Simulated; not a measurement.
# K2Zn2As2, PBE: a self-consistent calculation at fixed positions

Program: an electronic-structure code (development build), plane waves with its own PAW datasets. The cell is strained, with displaced atoms. It was generated, and needn't be a real material.

## Input

Lengths are in Å, energies in eV and positions fractional. Keys for the starting density, mixing and convergence are left out.

```yaml
crystal:
  lattice:
    - [4.247145, -0.009037, 0.010961]
    - [-2.131399, 3.681553, -0.012211]
    - [0.026518, -0.018803, 10.222781]
  atoms:
    - { symbol: K, position: [0.902265, 0.98851, 0.002746] }
    - { symbol: K, position: [0.039102, 0.998467, 0.501232] }
    - { symbol: Zn, position: [0.383398, 0.662624, 0.772364] }
    - { symbol: Zn, position: [0.658573, 0.334766, 0.239361] }
    - { symbol: As, position: [0.321376, 0.622142, 0.277928] }
    - { symbol: As, position: [0.646103, 0.293296, 0.739547] }
kpoints:
  mp_grid: { grid: [5, 5, 2], shift: [0.0, 0.5, 0.0] }
magnetization:
  spin_polarized: false
scf:
  occupations: { method: fermi_dirac }
  lower_state_search: "off"
hamiltonian:
  pseudopotentials: { kind: paw }
  xc: pbe
basis:
  ecutwfc: 420
```

## Result

- Free energy: -19428.2060 eV per cell, -3238.0343 eV per atom (its zero depends on the PAW datasets)
- Energy extrapolated to zero smearing: -19428.2051 eV per cell
- Valence electrons: 72
- k-points at the start of the run: 26
- Spin: not polarised

Electrons near each atom are the smooth valence density's integral over a sphere (radii in Å: K 1.40, Zn 1.40, As 1.40). The spheres may overlap, only waves up to 11 Å⁻¹ are summed, and the values aren't ionic charges.

| Atom | Electrons |
|---|---|
| K 1 | 7.86 |
| K 2 | 7.87 |
| Zn 3 | 11.35 |
| Zn 4 | 11.32 |
| As 5 | 14.14 |
| As 6 | 14.13 |

Long-wave Fourier components of the smooth valence density, as the integral over the cell of the density times exp(-iG·r), in electrons:

| h k l | d, Å | Re | Im |
|---|---|---|---|
| 0 0 1 | 10.223 | -1.11 | 0.03 |
| 0 0 2 | 5.111 | -31.4 | 3.92 |
| 1 -1 0 | 3.685 | -5.49 | 4.12 |
| 0 1 0 | 3.677 | -8.99 | -2.69 |
| 1 0 0 | 3.671 | -13.2 | 2.31 |
| 1 -1 1 | 3.473 | 2.29 | 2.95 |
| 0 1 -1 | 3.464 | -2.20 | -4.43 |
| 1 -1 -1 | 3.459 | -2.46 | 4.69 |
| 1 0 1 | 3.458 | -5.80 | 1.72 |
| 0 1 1 | 3.456 | 3.38 | 4.98 |
| 1 0 -1 | 3.452 | 4.07 | 9.22 |
| 0 0 3 | 3.408 | 2.00 | -0.79 |
| 1 -1 2 | 2.998 | 15.8 | -0.62 |
| 0 1 -2 | 2.990 | 34.5 | 6.79 |

This state isn't known to be the ground state.
